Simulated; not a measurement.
# S4P2N2, a composed functional: a self-consistent calculation at fixed positions

Program: an electronic-structure code (development build), plane waves with its own PAW datasets. The cell is a known structure type with other elements put in, at an estimated volume. It was generated, and needn't be a real material.

## Input

Lengths are in Å, energies in eV and positions fractional. Keys for the starting density, mixing and convergence are left out.

```yaml
crystal:
  lattice:
    - [4.991621, 3.090325, 0.0]
    - [4.991621, -3.090325, 0.0]
    - [0.0, 0.0, -5.583263]
  atoms:
    - { symbol: S, position: [0.424, 0.826, 0.932] }
    - { symbol: S, position: [0.576, 0.174, 0.432] }
    - { symbol: S, position: [0.174, 0.576, 0.932] }
    - { symbol: S, position: [0.826, 0.424, 0.432] }
    - { symbol: P, position: [0.129, 0.871, 0.0] }
    - { symbol: P, position: [0.871, 0.129, 0.5] }
    - { symbol: "N", position: [0.915, 0.085, 0.797] }
    - { symbol: "N", position: [0.085, 0.915, 0.297] }
kpoints:
  mp_grid: { grid: [2, 2, 2], shift: [0, 0, 0] }
magnetization:
  spin_polarized: false
scf:
  occupations: { method: fermi_dirac }
hamiltonian:
  pseudopotentials: { kind: paw }
  xc:
    exchange: pbe
    correlation: pbe
    exx: { coeff: 0.31, omega: 0.292 }
basis:
  ecutwfc: 420
```

## Result

The hybrid ran on the mesh above. Its free energy and density were then corrected to a 4×4×3 mesh, by adding the change that a PBE run showed between the two meshes.

- Free energy: -5877.8430 eV per cell, -734.7304 eV per atom (its zero depends on the PAW datasets)
- Valence electrons: 44
- k-points at the start of the run: 6
- Spin: not polarised

Electrons near each atom are the smooth valence density's integral over a sphere (radii in Å: S 1.32, P 1.39, N 1.02). The spheres may overlap, only waves up to 11 Å⁻¹ are summed, and the values aren't ionic charges.

| Atom | Electrons |
|---|---|
| S 1 | 5.79 |
| S 2 | 5.79 |
| S 3 | 5.79 |
| S 4 | 5.79 |
| P 5 | 7.83 |
| P 6 | 7.83 |
| N 7 | 5.05 |
| N 8 | 5.05 |

Long-wave Fourier components of the smooth valence density, as its integral over the cell times exp(-iG·r), in electrons:

| h k l | d, Å | Re | Im |
|---|---|---|---|
| 0 1 0 | 5.255 | 8.46 | 0.00 |
| 1 0 0 | 5.255 | 8.46 | 0.00 |
| 1 1 0 | 4.992 | 15.6 | 0.00 |
| 0 1 1 | 3.827 | -0.06 | 11.3 |
| 0 1 -1 | 3.827 | 0.06 | 11.3 |
| 1 0 1 | 3.827 | 0.06 | -11.3 |
| 1 0 -1 | 3.827 | -0.06 | -11.3 |
| 1 -1 0 | 3.090 | -6.42 | 0.00 |
| 1 2 0 | 2.930 | 9.97 | 0.00 |
| 2 1 0 | 2.930 | 9.97 | 0.00 |
| 0 0 2 | 2.792 | 3.34 | 10.4 |
| 1 -1 1 | 2.704 | -6.96 | 3.30 |
| 1 -1 -1 | 2.704 | 6.96 | 3.30 |
| 0 2 0 | 2.627 | 2.10 | 0.00 |

This state isn't known to be the ground state.
